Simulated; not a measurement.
# Au2NiSnS4, a composed functional +U: a self-consistent calculation at fixed positions

Program: an electronic-structure code (development build), plane waves with its own PAW datasets. The cell is a known structure type with other elements put in, at an estimated volume. It was generated, and needn't be a real material.

## Input

Lengths are in Å, energies in eV and positions fractional. Keys for the starting density, mixing and convergence are left out.

```yaml
crystal:
  lattice:
    - [0.0, 5.57193437, 0.0]
    - [5.57193437, 0.0, 0.0]
    - [2.78596719, 2.78596719, -5.48349086]
  atoms:
    - { symbol: Au, position: [0.75, 0.25, 0.5] }
    - { symbol: Au, position: [0.25, 0.75, 0.5] }
    - { symbol: Ni, position: [0.0, 0.0, 0.0] }
    - { symbol: Sn, position: [0.5, 0.5, 0.0] }
    - { symbol: S, position: [0.62593, 0.62593, 0.25976] }
    - { symbol: S, position: [0.37407, 0.88569, 0.74024] }
    - { symbol: S, position: [0.11431, 0.11431, 0.25976] }
    - { symbol: S, position: [0.88569, 0.37407, 0.74024] }
kpoints:
  mp_grid: { grid: [4, 4, 4], shift: [0.0, 0.0, 0.5] }
magnetization:
  spin_polarized: false
scf:
  occupations: { method: fermi_dirac }
  lower_state_search: "off"
hamiltonian:
  pseudopotentials: { kind: paw }
  xc: { exchange: { b88: 0.18, pbe: 0.82 }, correlation: pbe }
  hubbard:
    projectors: all-electron-ortho-atomic
    sites: [{ species: Ni, l: d, u_eff: 4.32 }]
basis:
  ecutwfc: 420
```

## Result

- Free energy: -41791.3005 eV per cell, -5223.9126 eV per atom (its zero depends on the PAW datasets)
- Energy extrapolated to zero smearing: -41791.2163 eV per cell
- Valence electrons: 94
- k-points at the start of the run: 11
- Spin: not polarised

Electrons near each atom are the smooth valence density's integral over a sphere (radii in Å: Au 1.40, Ni 1.38, Sn 1.40, S 1.32). The spheres may overlap, only waves up to 11 Å⁻¹ are summed, and the values aren't ionic charges.

| Atom | Electrons |
|---|---|
| Au 1 | 18.06 |
| Au 2 | 18.06 |
| Ni 3 | 17.48 |
| Sn 4 | 12.30 |
| S 5 | 5.48 |
| S 6 | 5.48 |
| S 7 | 5.48 |
| S 8 | 5.48 |

Eigenvalues of the Hubbard occupation matrices (for one spin):

- Ni 3 3d: 0.74 0.91 0.91 0.96 0.98

Long-wave Fourier components of the smooth valence density, as its integral over the cell times exp(-iG·r), in electrons:

| h k l | d, Å | Re | Im |
|---|---|---|---|
| 0 0 1 | 5.484 | -5.70 | 0.00 |
| 0 1 0 | 4.968 | 5.56 | 0.00 |
| 0 1 1 | 4.968 | 5.56 | 0.00 |
| 1 0 0 | 4.968 | 5.56 | 0.00 |
| 1 0 1 | 4.968 | 5.56 | 0.00 |
| 1 1 1 | 3.940 | -3.34 | 0.00 |
| 1 -1 0 | 3.940 | -3.34 | 0.00 |
| 1 1 0 | 3.200 | 47.2 | -11.4 |
| 1 -1 1 | 3.200 | 47.2 | -11.4 |
| 1 -1 -1 | 3.200 | 47.2 | 11.4 |
| 1 1 2 | 3.200 | 47.2 | 11.4 |
| 0 1 2 | 3.057 | 5.31 | 0.00 |
| 0 1 -1 | 3.057 | 5.31 | 0.00 |
| 1 0 2 | 3.057 | 5.31 | 0.00 |

This state isn't known to be the ground state.
